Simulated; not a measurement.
# Hf2Si2Te2Lu3Zn3, r2SCAN: a self-consistent calculation at fixed positions

Program: an electronic-structure code (development build), plane waves with its own PAW datasets. The cell is a stack of two films. It was generated, and needn't be a real material.

## Input

Lengths are in Å, energies in eV and positions fractional. Keys for the starting density, mixing and convergence are left out.

```yaml
crystal:
  lattice:
    - [3.546306, 0.002997, -0.027967]
    - [0.002997, 3.561014, -0.007159]
    - [-0.162025, -0.041477, 20.242938]
  atoms:
    - { symbol: Hf, position: [0.585408, 0.269849, 0.352464] }
    - { symbol: Hf, position: [0.096867, 0.718817, 0.139109] }
    - { symbol: Si, position: [0.049916, 0.221194, 0.247499] }
    - { symbol: Si, position: [0.584524, 0.70433, 0.245916] }
    - { symbol: Te, position: [0.60746, 0.186845, 0.071986] }
    - { symbol: Te, position: [0.051959, 0.751641, 0.422387] }
    - { symbol: Lu, position: [0.495719, 0.35388, 0.530964] }
    - { symbol: Lu, position: [0.507627, 0.359808, 0.698576] }
    - { symbol: Lu, position: [0.527885, 0.370253, 0.84766] }
    - { symbol: Zn, position: [0.028118, 0.821914, 0.615278] }
    - { symbol: Zn, position: [0.018589, 0.836828, 0.770524] }
    - { symbol: Zn, position: [0.994013, 0.847297, 0.930574] }
kpoints:
  mp_grid: { grid: [5, 5, 1], shift: [0.5, 0.5, 0.5] }
magnetization:
  spin_polarized: false
scf:
  occupations: { method: fermi_dirac, width: 0.062 }
  lower_state_search: "off"
hamiltonian:
  pseudopotentials: { kind: paw }
  xc: r2scan
basis:
  ecutwfc: 500
```

## Result

- Free energy: -100947.0577 eV per cell, -8412.2548 eV per atom (its zero depends on the PAW datasets)
- Energy extrapolated to zero smearing: -100947.0166 eV per cell
- Valence electrons: 203
- k-points at the start of the run: 13
- Spin: not polarised

Electrons near each atom are the smooth valence density's integral over a sphere (radii in Å: Hf 1.40, Si 1.40, Te 1.40, Lu 1.40, Zn 1.40). The spheres may overlap, only waves up to 11 Å⁻¹ are summed, and the values aren't ionic charges.

| Atom | Electrons |
|---|---|
| Hf 1 | 24.12 |
| Hf 2 | 24.07 |
| Si 3 | 3.65 |
| Si 4 | 3.67 |
| Te 5 | 14.34 |
| Te 6 | 14.38 |
| Lu 7 | 22.82 |
| Lu 8 | 22.89 |
| Lu 9 | 22.86 |
| Zn 10 | 11.35 |
| Zn 11 | 11.48 |
| Zn 12 | 11.05 |

Long-wave Fourier components of the smooth valence density, as its integral over the cell times exp(-iG·r), in electrons:

| h k l | d, Å | Re | Im |
|---|---|---|---|
| 0 0 1 | 20.241 | -13.0 | 10.8 |
| 0 0 2 | 10.120 | -8.14 | -0.93 |
| 0 0 3 | 6.747 | -14.5 | -26.4 |
| 0 0 4 | 5.060 | -40.4 | -9.81 |
| 0 0 5 | 4.048 | -23.8 | 26.2 |
| 0 1 0 | 3.561 | -24.2 | -18.7 |
| 1 0 0 | 3.546 | -27.3 | 3.81 |
| 0 1 -1 | 3.510 | 1.65 | 29.1 |
| 0 1 1 | 3.505 | 23.4 | 6.73 |
| 1 0 -1 | 3.502 | 20.0 | 17.1 |
| 1 0 1 | 3.483 | 19.3 | -17.7 |
| 0 0 6 | 3.373 | 13.0 | -22.6 |
| 0 1 -2 | 3.363 | -12.3 | 3.50 |
| 1 0 -2 | 3.363 | 20.1 | 14.5 |

This state isn't known to be the ground state.
